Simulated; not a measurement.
# Tb2O4, r2SCAN +U: a self-consistent calculation at fixed positions

Program: an electronic-structure code (development build), plane waves with its own PAW datasets. The cell is a known structure type with other elements put in, at an estimated volume. It was generated, and needn't be a real material.

## Input

Lengths are in Å, energies in eV and positions fractional. Keys for the starting density, mixing and convergence are left out.

```yaml
crystal:
  lattice:
    - [2.57838679, 2.57838679, 0.0]
    - [-2.57838679, 2.57838679, 0.0]
    - [0.0, 0.0, 5.15677358]
  atoms:
    - { symbol: Tb, position: [0.0, 0.0, 0.0], spin: 7.0 }
    - { symbol: Tb, position: [0.5, 0.5, 0.5], spin: -7.0 }
    - { symbol: O, position: [0.5, 0.0, 0.25] }
    - { symbol: O, position: [0.0, 0.5, 0.75] }
    - { symbol: O, position: [0.5, 0.0, 0.75] }
    - { symbol: O, position: [0.0, 0.5, 0.25] }
kpoints:
  mp_grid: { grid: [5, 5, 4], shift: [0.0, 0.0, 0.0] }
magnetization:
  spin_polarized: true
scf:
  occupations: { method: fermi_dirac }
hamiltonian:
  pseudopotentials: { kind: paw }
  xc: r2scan
  hubbard:
    projectors: all-electron-ortho-atomic
    sites: [{ species: Tb, l: f, u_eff: 3.62 }]
basis:
  ecutwfc: 500
```

## Result

- Free energy: -22195.9351 eV per cell, -3699.3225 eV per atom (its zero depends on the PAW datasets)
- Energy extrapolated to zero smearing: -22195.9345 eV per cell
- Valence electrons: 62
- k-points at the start of the run: 18
- Spin: collinear
- Total spin moment of the cell: about 0.0 μB

Electrons near each atom are the smooth valence density's integral over a sphere (radii in Å: Tb 1.40, O 0.95). The spheres may overlap, only waves up to 11 Å⁻¹ are summed, and the values aren't ionic charges. The spin moments are the program's own, from other spheres that don't overlap.

| Atom | Electrons | Spin moment, μB |
|---|---|---|
| Tb 1 | 16.90 | 6.55 |
| Tb 2 | 16.90 | -6.55 |
| O 3 | 5.82 | 0.00 |
| O 4 | 5.82 | 0.00 |
| O 5 | 5.82 | 0.00 |
| O 6 | 5.82 | 0.00 |

Long-wave Fourier components of the smooth valence density, as its integral over the cell times exp(-iG·r), in electrons:

| h k l | d, Å | Re | Im |
|---|---|---|---|
| 0 1 1 | 2.977 | 22.5 | 0.00 |
| 0 1 -1 | 2.977 | 22.5 | 0.00 |
| 1 0 1 | 2.977 | 22.5 | 0.00 |
| 1 0 -1 | 2.977 | 22.5 | 0.00 |
| 0 0 2 | 2.578 | 3.44 | 0.00 |
| 1 1 0 | 2.578 | 3.44 | 0.00 |
| 1 -1 0 | 2.578 | 3.44 | 0.00 |
| 0 2 0 | 1.823 | 23.5 | 0.00 |
| 1 1 2 | 1.823 | 23.5 | 0.00 |
| 1 1 -2 | 1.823 | 23.5 | 0.00 |
| 1 -1 2 | 1.823 | 23.5 | 0.00 |
| 1 -1 -2 | 1.823 | 23.5 | 0.00 |
| 2 0 0 | 1.823 | 23.5 | 0.00 |
| 0 1 3 | 1.555 | 9.58 | 0.00 |

This state isn't known to be the ground state. An open f shell has many self-consistent states, and a run often ends in a higher one.
